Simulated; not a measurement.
# KCrF6Cs2, PBE: a self-consistent calculation at fixed positions

Program: an electronic-structure code (development build), plane waves with its own PAW datasets. The cell is a slab in vacuum. It was generated, and needn't be a real material.

## Input

Lengths are in Å, energies in eV and positions fractional. Keys for the starting density, mixing and convergence are left out.

```yaml
crystal:
  lattice:
    - [6.275806, 0.0, 0.0]
    - [0.027985, -6.301528, 0.0]
    - [0.0, 0.0, 14.72502]
  atoms:
    - { symbol: K, position: [0.884607, 0.120625, 0.236084] }
    - { symbol: Cr, position: [0.380864, 0.642236, 0.247021] }
    - { symbol: F, position: [0.625655, 0.835252, 0.239097] }
    - { symbol: F, position: [0.617088, 0.366109, 0.245381] }
    - { symbol: F, position: [0.193271, 0.403619, 0.240823] }
    - { symbol: F, position: [0.163724, 0.823493, 0.240248] }
    - { symbol: F, position: [0.896769, 0.073351, 0.064618] }
    - { symbol: F, position: [0.378249, 0.614468, 0.113879] }
    - { symbol: Cs, position: [0.407065, 0.109501, 0.096653] }
    - { symbol: Cs, position: [0.874232, 0.595722, 0.09194] }
kpoints:
  mp_grid: { grid: [3, 3, 1], shift: [0.0, 0.5, 0.0] }
magnetization:
  spin_polarized: false
scf:
  occupations: { method: fermi_dirac }
  lower_state_search: "off"
hamiltonian:
  pseudopotentials: { kind: paw }
  xc: pbe
basis:
  ecutwfc: 420
```

## Result

- Free energy: -21114.1704 eV per cell, -2111.4170 eV per atom (its zero depends on the PAW datasets)
- Energy extrapolated to zero smearing: -21113.9760 eV per cell
- Valence electrons: 83
- k-points at the start of the run: 5
- Spin: not polarised

Electrons near each atom are the smooth valence density's integral over a sphere (radii in Å: K 1.40, Cr 1.40, F 0.96, Cs 1.40). The spheres may overlap, only waves up to 11 Å⁻¹ are summed, and the values aren't ionic charges.

| Atom | Electrons |
|---|---|
| K 1 | 7.95 |
| Cr 2 | 13.85 |
| F 3 | 6.68 |
| F 4 | 6.67 |
| F 5 | 6.68 |
| F 6 | 6.73 |
| F 7 | 6.65 |
| F 8 | 6.66 |
| Cs 9 | 6.69 |
| Cs 10 | 6.69 |

Long-wave Fourier components of the smooth valence density, as its integral over the cell times exp(-iG·r), in electrons:

| h k l | d, Å | Re | Im |
|---|---|---|---|
| 0 0 1 | 14.725 | 28.3 | -67.1 |
| 0 0 2 | 7.362 | -36.5 | -30.1 |
| 0 1 0 | 6.301 | -5.04 | 8.08 |
| 1 0 0 | 6.276 | -7.48 | -5.41 |
| 0 1 1 | 5.793 | 10.3 | 7.19 |
| 0 1 -1 | 5.793 | -6.65 | -6.41 |
| 1 0 1 | 5.773 | -5.93 | 10.1 |
| 1 0 -1 | 5.773 | 7.88 | -7.65 |
| 0 0 3 | 4.908 | -10.2 | 21.0 |
| 0 1 2 | 4.787 | 10.9 | -8.14 |
| 0 1 -2 | 4.787 | 6.83 | -8.54 |
| 1 0 2 | 4.776 | 9.21 | 9.81 |
| 1 0 -2 | 4.776 | 11.0 | 7.21 |
| 1 1 0 | 4.457 | 21.3 | 2.56 |

This state isn't known to be the ground state.
